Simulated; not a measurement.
# La2Ga4, a composed functional: a self-consistent calculation at fixed positions

Program: an electronic-structure code (development build), plane waves with its own PAW datasets. The cell is a known structure type with other elements put in, at an estimated volume. It was generated, and needn't be a real material.

## Input

Lengths are in Å, energies in eV and positions fractional. Keys for the starting density, mixing and convergence are left out.

```yaml
crystal:
  lattice:
    - [0.0, 3.958042, 3.958042]
    - [3.958042, 0.0, 3.958042]
    - [3.958042, 3.958042, 0.0]
  atoms:
    - { symbol: La, position: [0.0, 0.0, 0.0] }
    - { symbol: La, position: [0.25, 0.25, 0.25] }
    - { symbol: Ga, position: [0.625, 0.625, 0.625] }
    - { symbol: Ga, position: [0.125, 0.625, 0.625] }
    - { symbol: Ga, position: [0.625, 0.625, 0.125] }
    - { symbol: Ga, position: [0.625, 0.125, 0.625] }
kpoints:
  mp_grid: { grid: [4, 4, 4], shift: [0.0, 0.0, 0.0] }
magnetization:
  spin_polarized: false
scf:
  occupations: { method: fermi_dirac, width: 0.1032 }
  lower_state_search: "off"
hamiltonian:
  pseudopotentials: { kind: paw }
  xc:
    exchange: { pbe: { weight: 1.0, kappa: 0.742, mu: 0.2142 } }
    correlation: { pbe: { weight: 1.0, beta: 0.0733 } }
basis:
  ecutwfc: 420
```

## Result

- Free energy: -27597.4068 eV per cell, -4599.5678 eV per atom (its zero depends on the PAW datasets)
- Energy extrapolated to zero smearing: -27597.3468 eV per cell
- Valence electrons: 74
- k-points at the start of the run: 8
- Spin: not polarised

Electrons near each atom are the smooth valence density's integral over a sphere (radii in Å: La 1.40, Ga 1.40). The spheres may overlap, only waves up to 11 Å⁻¹ are summed, and the values aren't ionic charges.

| Atom | Electrons |
|---|---|
| La 1 | 8.37 |
| La 2 | 8.37 |
| Ga 3 | 12.05 |
| Ga 4 | 12.05 |
| Ga 5 | 12.05 |
| Ga 6 | 12.05 |

Long-wave Fourier components of the smooth valence density, as the integral over the cell of the density times exp(-iG·r), in electrons:

| h k l | d, Å | Re | Im |
|---|---|---|---|
| 0 0 1 | 4.570 | -8.60 | 8.60 |
| 0 1 0 | 4.570 | -8.60 | 8.60 |
| 1 0 0 | 4.570 | -8.60 | 8.60 |
| 1 1 1 | 4.570 | -8.60 | -8.60 |
| 0 1 -1 | 2.799 | 6.88 | 0.00 |
| 1 0 -1 | 2.799 | 6.88 | 0.00 |
| 1 1 2 | 2.799 | 6.88 | 0.00 |
| 1 2 1 | 2.799 | 6.88 | 0.00 |
| 1 -1 0 | 2.799 | 6.88 | 0.00 |
| 2 1 1 | 2.799 | 6.88 | 0.00 |
| 0 1 2 | 2.387 | 13.6 | 13.6 |
| 0 2 1 | 2.387 | 13.6 | 13.6 |
| 1 0 2 | 2.387 | 13.6 | 13.6 |
| 1 1 -1 | 2.387 | 13.6 | -13.6 |

This state isn't known to be the ground state.
